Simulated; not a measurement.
# Rb2La6, PBEsol: a self-consistent calculation at fixed positions

Program: an electronic-structure code (development build), plane waves with its own PAW datasets. The cell is a known structure type with other elements put in, at an estimated volume. It was generated, and needn't be a real material.

## Input

Lengths are in Å, energies in eV and positions fractional. Keys for the starting density, mixing and convergence are left out.

```yaml
crystal:
  lattice:
    - [6.8554, 0.0, 0.0]
    - [0.0, 6.8554, 0.0]
    - [0.0, 0.0, 6.8554]
  atoms:
    - { symbol: Rb, position: [0.0, 0.0, 0.0] }
    - { symbol: Rb, position: [0.5, 0.5, 0.5] }
    - { symbol: La, position: [0.25, 0.0, 0.5] }
    - { symbol: La, position: [0.5, 0.75, 0.0] }
    - { symbol: La, position: [0.75, 0.0, 0.5] }
    - { symbol: La, position: [0.5, 0.25, 0.0] }
    - { symbol: La, position: [0.0, 0.5, 0.75] }
    - { symbol: La, position: [0.0, 0.5, 0.25] }
kpoints:
  mp_grid: { grid: [3, 3, 3], shift: [0.0, 0.0, 0.0] }
magnetization:
  spin_polarized: false
scf:
  occupations: { method: fermi_dirac, width: 0.0146 }
  lower_state_search: "off"
hamiltonian:
  pseudopotentials: { kind: paw }
  xc: pbesol
basis:
  ecutwfc: 420
```

## Result

- Free energy: -43397.0676 eV per cell, -5424.6335 eV per atom (its zero depends on the PAW datasets)
- Energy extrapolated to zero smearing: -43397.0596 eV per cell
- Valence electrons: 84
- k-points at the start of the run: 4
- Spin: not polarised

Electrons near each atom are the smooth valence density's integral over a sphere (radii in Å: Rb 1.40, La 1.40). The spheres may overlap, only waves up to 11 Å⁻¹ are summed, and the values aren't ionic charges.

| Atom | Electrons |
|---|---|
| Rb 1 | 7.52 |
| Rb 2 | 7.52 |
| La 3 | 8.22 |
| La 4 | 8.22 |
| La 5 | 8.22 |
| La 6 | 8.22 |
| La 7 | 8.22 |
| La 8 | 8.22 |

Long-wave Fourier components of the smooth valence density, as its integral over the cell times exp(-iG·r), in electrons:

| h k l | d, Å | Re | Im |
|---|---|---|---|
| 0 1 1 | 4.848 | -1.64 | 0.00 |
| 0 1 -1 | 4.848 | -1.64 | 0.00 |
| 1 0 1 | 4.848 | -1.64 | 0.00 |
| 1 0 -1 | 4.848 | -1.64 | 0.00 |
| 1 1 0 | 4.848 | -1.64 | 0.00 |
| 1 -1 0 | 4.848 | -1.64 | 0.00 |
| 0 0 2 | 3.428 | 19.5 | 0.00 |
| 0 2 0 | 3.428 | 19.5 | 0.00 |
| 2 0 0 | 3.428 | 19.5 | 0.00 |
| 0 1 2 | 3.066 | 16.1 | 0.00 |
| 0 1 -2 | 3.066 | 16.1 | 0.00 |
| 0 2 1 | 3.066 | -16.1 | 0.00 |
| 0 2 -1 | 3.066 | -16.1 | 0.00 |
| 1 0 2 | 3.066 | -16.1 | 0.00 |

This state isn't known to be the ground state.
